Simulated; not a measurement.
# P2Y6, a composed functional: a self-consistent calculation at fixed positions

Program: an electronic-structure code (development build), plane waves with its own PAW datasets. The cell is a known structure type with other elements put in, then strained and with its atoms displaced. It was generated, and needn't be a real material.

## Input

Lengths are in Å, energies in eV and positions fractional. Keys for the starting density, mixing and convergence are left out.

```yaml
crystal:
  lattice:
    - [5.37419, -0.021872, -0.018467]
    - [-2.706037, 4.675493, 0.003207]
    - [-0.032621, -0.012291, 9.501031]
  atoms:
    - { symbol: P, position: [0.323619, 0.638097, 0.216097] }
    - { symbol: P, position: [0.706784, 0.349286, 0.753344] }
    - { symbol: "Y", position: [0.966361, 0.96849, 0.247691] }
    - { symbol: "Y", position: [0.031432, 0.999433, 0.774709] }
    - { symbol: "Y", position: [0.357255, 0.664904, 0.585645] }
    - { symbol: "Y", position: [0.636314, 0.324378, 0.083963] }
    - { symbol: "Y", position: [0.27476, 0.621002, 0.898877] }
    - { symbol: "Y", position: [0.712249, 0.339595, 0.414028] }
kpoints:
  mp_grid: { grid: [3, 3, 1], shift: [0, 0, 0] }
magnetization:
  spin_polarized: false
scf:
  occupations: { method: fermi_dirac, width: 0.0343 }
hamiltonian:
  pseudopotentials: { kind: paw }
  xc: { preset: r2scan0, exx: 0.085 }
total_charge: -1
basis:
  ecutwfc: 500
```

## Result

The hybrid ran on the mesh above. Its free energy and density were then corrected to a 4×4×2 mesh, by adding the change that an r2SCAN run showed between the two meshes.

- Free energy: -24667.4897 eV per cell, -3083.4362 eV per atom (its zero depends on the PAW datasets)
- Valence electrons: 77
- k-points at the start of the run: 5
- Spin: not polarised

Electrons near each atom are the smooth valence density's integral over a sphere (radii in Å: P 1.39, Y 1.40). The spheres may overlap, only waves up to 11 Å⁻¹ are summed, and the values aren't ionic charges.

| Atom | Electrons |
|---|---|
| P 1 | 4.29 |
| P 2 | 4.31 |
| Y 3 | 8.85 |
| Y 4 | 8.88 |
| Y 5 | 8.90 |
| Y 6 | 8.89 |
| Y 7 | 9.00 |
| Y 8 | 8.90 |

Long-wave Fourier components of the smooth valence density, as its integral over the cell times exp(-iG·r), in electrons:

| h k l | d, Å | Re | Im |
|---|---|---|---|
| 0 0 1 | 9.501 | 2.29 | 0.88 |
| 0 0 2 | 4.750 | -8.18 | 1.59 |
| 1 -1 0 | 4.673 | -3.50 | -0.08 |
| 0 1 0 | 4.664 | -5.92 | -0.04 |
| 1 0 0 | 4.640 | -0.02 | -0.05 |
| 1 -1 -1 | 4.201 | 8.01 | -1.27 |
| 0 1 -1 | 4.191 | 6.48 | -0.05 |
| 1 -1 1 | 4.186 | -4.57 | -2.76 |
| 0 1 1 | 4.183 | -6.12 | -2.35 |
| 1 0 -1 | 4.181 | -9.51 | -3.68 |
| 1 0 1 | 4.158 | 11.8 | -2.17 |
| 1 -1 -2 | 3.339 | -14.4 | 1.40 |
| 0 1 -2 | 3.333 | -15.1 | -2.49 |
| 1 0 -2 | 3.332 | -13.8 | -5.93 |

This state isn't known to be the ground state.
